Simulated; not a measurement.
# KHoS2, HSE06: a self-consistent calculation at fixed positions

Program: an electronic-structure code (development build), plane waves with its own PAW datasets. The cell is a known structure type with other elements put in, at an estimated volume. It was generated, and needn't be a real material.

## Input

Lengths are in Å, energies in eV and positions fractional. Keys for the starting density, mixing and convergence are left out.

```yaml
crystal:
  lattice:
    - [2.02690969, 3.51070628, 0.0]
    - [-2.02690969, 3.51070628, 0.0]
    - [0.0, -2.34047085, 7.42263546]
  atoms:
    - { symbol: K, position: [0.0, 0.0, 0.0], spin: 0.0 }
    - { symbol: Ho, position: [0.5, 0.5, 0.5], spin: 4.0 }
    - { symbol: S, position: [0.23376, 0.23376, 0.70128], spin: 0.0 }
    - { symbol: S, position: [0.76624, 0.76624, 0.29872], spin: 0.0 }
kpoints:
  mp_grid: { grid: [5, 5, 3], shift: [0, 0, 0] }
magnetization:
  spin_polarized: true
scf:
  occupations: { method: methfessel_paxton, width: 0.1879 }
hamiltonian:
  pseudopotentials: { kind: paw }
  xc: hse06
basis:
  ecutwfc: 420
```

## Result

- Free energy: -14671.8637 eV per cell, -3667.9659 eV per atom (its zero depends on the PAW datasets)
- Energy extrapolated to zero smearing: -14671.8637 eV per cell
- Valence electrons: 42
- k-points at the start of the run: 24
- Spin: collinear
- Total spin moment of the cell: about 4.0 μB

Electrons near each atom are the smooth valence density's integral over a sphere (radii in Å: K 1.40, Ho 1.40, S 1.32). The spheres may overlap, only waves up to 11 Å⁻¹ are summed, and the values aren't ionic charges. The spin moments are the program's own, from other spheres that don't overlap.

| Atom | Electrons | Spin moment, μB |
|---|---|---|
| K 1 | 7.85 | 0.00 |
| Ho 2 | 18.63 | 4.00 |
| S 3 | 5.40 | -0.01 |
| S 4 | 5.40 | -0.01 |

Long-wave Fourier components of the smooth valence density, as its integral over the cell times exp(-iG·r), in electrons:

| h k l | d, Å | Re | Im |
|---|---|---|---|
| 0 0 1 | 7.423 | -14.4 | 0.00 |
| 0 0 2 | 3.711 | 15.1 | 0.00 |
| 1 1 -1 | 3.468 | -8.18 | 0.00 |
| 0 1 0 | 3.468 | -8.18 | 0.00 |
| 1 0 0 | 3.468 | -8.18 | 0.00 |
| 0 1 -1 | 3.348 | 13.6 | 0.00 |
| 1 0 -1 | 3.348 | 13.6 | 0.00 |
| 1 1 0 | 3.348 | 13.6 | 0.00 |
| 0 1 1 | 2.970 | 23.2 | 0.00 |
| 1 0 1 | 2.970 | 23.2 | 0.00 |
| 1 1 -2 | 2.970 | 23.2 | 0.00 |
| 0 1 -2 | 2.757 | -5.69 | 0.00 |
| 1 0 -2 | 2.757 | -5.69 | 0.00 |
| 1 1 1 | 2.757 | -5.69 | 0.00 |

This state isn't known to be the ground state. A hybrid can settle in a wrong state on a partly filled d or f shell, so these values are doubtful.
